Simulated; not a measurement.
# Ge2Cd2Ba, PBE: a self-consistent calculation at fixed positions

Program: an electronic-structure code (development build), plane waves with its own PAW datasets. The cell matches entry 1563694 of the Crystallography Open Database, at 1.048 times its volume per atom.

## Input

Lengths are in Å, energies in eV and positions fractional. Keys for the starting density, mixing and convergence are left out.

```yaml
crystal:
  lattice:
    - [0.0, 4.752429, 0.0]
    - [4.752429, 0.0, 0.0]
    - [2.376215, 2.376215, -5.811008]
  atoms:
    - { symbol: Ge, position: [0.38734, 0.38734, 0.22532] }
    - { symbol: Ge, position: [0.61266, 0.61266, 0.77468] }
    - { symbol: Cd, position: [0.75, 0.25, 0.5] }
    - { symbol: Cd, position: [0.25, 0.75, 0.5] }
    - { symbol: Ba, position: [0.0, 0.0, 0.0] }
kpoints:
  mp_grid: { grid: [4, 4, 3], shift: [0.5, 0.5, 0.5] }
magnetization:
  spin_polarized: false
scf:
  occupations: { method: fermi_dirac }
  lower_state_search: "off"
hamiltonian:
  pseudopotentials: { kind: paw }
  xc: pbe
basis:
  ecutwfc: 420
```

## Result

- Free energy: -31050.3011 eV per cell, -6210.0602 eV per atom (its zero depends on the PAW datasets)
- Energy extrapolated to zero smearing: -31050.2733 eV per cell
- Valence electrons: 78
- k-points at the start of the run: 16
- Spin: not polarised

Electrons near each atom are the smooth valence density's integral over a sphere (radii in Å: Ge 1.40, Cd 1.40, Ba 1.40). The spheres may overlap, only waves up to 11 Å⁻¹ are summed, and the values aren't ionic charges.

| Atom | Electrons |
|---|---|
| Ge 1 | 12.88 |
| Ge 2 | 12.88 |
| Cd 3 | 18.70 |
| Cd 4 | 18.70 |
| Ba 5 | 7.40 |

Long-wave Fourier components of the smooth valence density, as its integral over the cell times exp(-iG·r), in electrons:

| h k l | d, Å | Re | Im |
|---|---|---|---|
| 0 0 1 | 5.811 | -24.4 | 0.00 |
| 0 1 0 | 4.399 | -11.8 | 0.00 |
| 1 0 0 | 4.399 | -11.8 | 0.00 |
| 0 1 1 | 4.399 | -11.8 | 0.00 |
| 1 0 1 | 4.399 | -11.8 | 0.00 |
| 1 -1 0 | 3.361 | -4.31 | 0.00 |
| 1 1 1 | 3.361 | -4.28 | 0.00 |
| 0 1 2 | 3.003 | 13.6 | 0.00 |
| 0 1 -1 | 3.003 | 13.6 | 0.00 |
| 1 0 2 | 3.003 | 13.6 | 0.00 |
| 1 0 -1 | 3.003 | 13.6 | 0.00 |
| 1 -1 1 | 2.909 | 32.5 | 0.00 |
| 1 -1 -1 | 2.909 | 32.5 | 0.00 |
| 1 1 0 | 2.909 | 32.5 | 0.00 |

This state isn't known to be the ground state.
